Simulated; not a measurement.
# NbH2, B3LYP: a self-consistent calculation at fixed positions

Program: an electronic-structure code (development build), plane waves with its own PAW datasets. The cell matches entry 9009022 of the Crystallography Open Database, at 0.973 times its volume per atom.

## Input

Lengths are in Å, energies in eV and positions fractional. Keys for the starting density, mixing and convergence are left out.

```yaml
crystal:
  lattice:
    - [0.0, 2.26075, 2.26075]
    - [2.26075, 0.0, 2.26075]
    - [2.26075, 2.26075, 0.0]
  atoms:
    - { symbol: Nb, position: [0.0, 0.0, 0.0] }
    - { symbol: H, position: [0.25, 0.25, 0.25] }
    - { symbol: H, position: [0.75, 0.75, 0.75] }
kpoints:
  mp_grid: { grid: [4, 4, 4], shift: [0, 0, 0] }
magnetization:
  spin_polarized: false
scf:
  occupations: { method: gaussian, width: 0.1613 }
hamiltonian:
  pseudopotentials: { kind: paw }
  xc: b3lyp
basis:
  ecutwfc: 420
```

## Result

The hybrid ran on the mesh above. Its free energy and density were then corrected to a 7×7×7 mesh, by adding the change that a BLYP run showed between the two meshes.

- Free energy: -4596.0616 eV per cell, -1532.0205 eV per atom (its zero depends on the PAW datasets)
- Valence electrons: 15
- k-points at the start of the run: 8
- Spin: not polarised

Electrons near each atom are the smooth valence density's integral over a sphere (radii in Å: Nb 1.40, H 0.66). The spheres may overlap, only waves up to 11 Å⁻¹ are summed, and the values aren't ionic charges.

| Atom | Electrons |
|---|---|
| Nb 1 | 11.54 |
| H 2 | 0.79 |
| H 3 | 0.79 |

Long-wave Fourier components of the smooth valence density, as its integral over the cell times exp(-iG·r), in electrons:

| h k l | d, Å | Re | Im |
|---|---|---|---|
| 1 1 1 | 2.611 | 5.68 | 0.00 |
| 0 0 1 | 2.611 | 5.68 | 0.00 |
| 0 1 0 | 2.611 | 5.68 | 0.00 |
| 1 0 0 | 2.611 | 5.68 | 0.00 |
| 0 1 1 | 2.261 | 3.54 | 0.00 |
| 1 0 1 | 2.261 | 3.54 | 0.00 |
| 1 1 0 | 2.261 | 3.54 | 0.00 |
| 1 1 2 | 1.599 | 2.86 | 0.00 |
| 1 2 1 | 1.599 | 2.86 | 0.00 |
| 1 -1 0 | 1.599 | 2.86 | 0.00 |
| 2 1 1 | 1.599 | 2.86 | 0.00 |
| 0 1 -1 | 1.599 | 2.86 | 0.00 |
| 1 0 -1 | 1.599 | 2.86 | 0.00 |
| 2 2 1 | 1.363 | 1.25 | 0.00 |

This state isn't known to be the ground state.
